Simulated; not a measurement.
# Cd2N4Br4, PBE: a self-consistent calculation at fixed positions

Program: an electronic-structure code (development build), plane waves with its own PAW datasets. The cell is a crystal's, with a point defect. It was generated, and needn't be a real material.

## Input

Lengths are in Å, energies in eV and positions fractional. Keys for the starting density, mixing and convergence are left out.

```yaml
crystal:
  lattice:
    - [4.419557, 4.404555, 0.008414]
    - [4.38224, -4.367238, -0.002032]
    - [-0.006165, -0.010092, -8.384542]
  atoms:
    - { symbol: Cd, position: [0.975084, 0.99268, 0.006341] }
    - { symbol: Cd, position: [0.999527, 0.998611, 0.497967] }
    - { symbol: "N", position: [0.236921, 0.761803, 0.01824] }
    - { symbol: "N", position: [0.22917, 0.721929, 0.507194] }
    - { symbol: Br, position: [0.762686, 0.267653, 0.998606] }
    - { symbol: "N", position: [0.752767, 0.300098, 0.495401] }
    - { symbol: Br, position: [0.250347, 0.266693, 0.254151] }
    - { symbol: Br, position: [0.241621, 0.261761, 0.757946] }
    - { symbol: "N", position: [0.783997, 0.762225, 0.252779] }
    - { symbol: Br, position: [0.760328, 0.749462, 0.76482] }
kpoints:
  mp_grid: { grid: [3, 3, 2], shift: [0.0, 0.5, 0.5] }
magnetization:
  spin_polarized: false
scf:
  occupations: { method: fermi_dirac }
  lower_state_search: "off"
hamiltonian:
  pseudopotentials: { kind: paw }
  xc: pbe
total_charge: 1
basis:
  ecutwfc: 420
```

## Result

- Free energy: -29153.3319 eV per cell, -2915.3332 eV per atom (its zero depends on the PAW datasets)
- Energy extrapolated to zero smearing: -29152.8399 eV per cell
- Valence electrons: 87
- k-points at the start of the run: 9
- Spin: not polarised

Electrons near each atom are the smooth valence density's integral over a sphere (radii in Å: Cd 1.40, N 1.02, Br 1.40). The spheres may overlap, only waves up to 11 Å⁻¹ are summed, and the values aren't ionic charges.

| Atom | Electrons |
|---|---|
| Cd 1 | 18.92 |
| Cd 2 | 18.48 |
| N 3 | 4.10 |
| N 4 | 4.07 |
| Br 5 | 6.16 |
| N 6 | 4.02 |
| Br 7 | 5.72 |
| Br 8 | 5.73 |
| N 9 | 4.01 |
| Br 10 | 5.78 |

Long-wave Fourier components of the smooth valence density, as its integral over the cell times exp(-iG·r), in electrons:

| h k l | d, Å | Re | Im |
|---|---|---|---|
| 0 0 1 | 8.384 | 2.11 | 0.09 |
| 1 0 0 | 6.239 | 38.4 | 2.74 |
| 0 1 0 | 6.187 | 32.3 | -1.12 |
| 1 0 -1 | 5.012 | 0.98 | 4.83 |
| 1 0 1 | 4.999 | -1.01 | 2.49 |
| 0 1 1 | 4.980 | 1.29 | -1.13 |
| 0 1 -1 | 4.977 | 2.34 | 1.00 |
| 1 1 0 | 4.401 | 30.6 | 4.51 |
| 1 -1 0 | 4.386 | 33.3 | 0.20 |
| 0 0 2 | 4.192 | 30.8 | -0.19 |
| 1 1 -1 | 3.899 | -1.32 | 3.88 |
| 1 1 1 | 3.894 | 1.02 | 0.66 |
| 1 -1 -1 | 3.890 | 0.20 | 2.32 |
| 1 -1 1 | 3.882 | -0.56 | 1.89 |

This state isn't known to be the ground state.
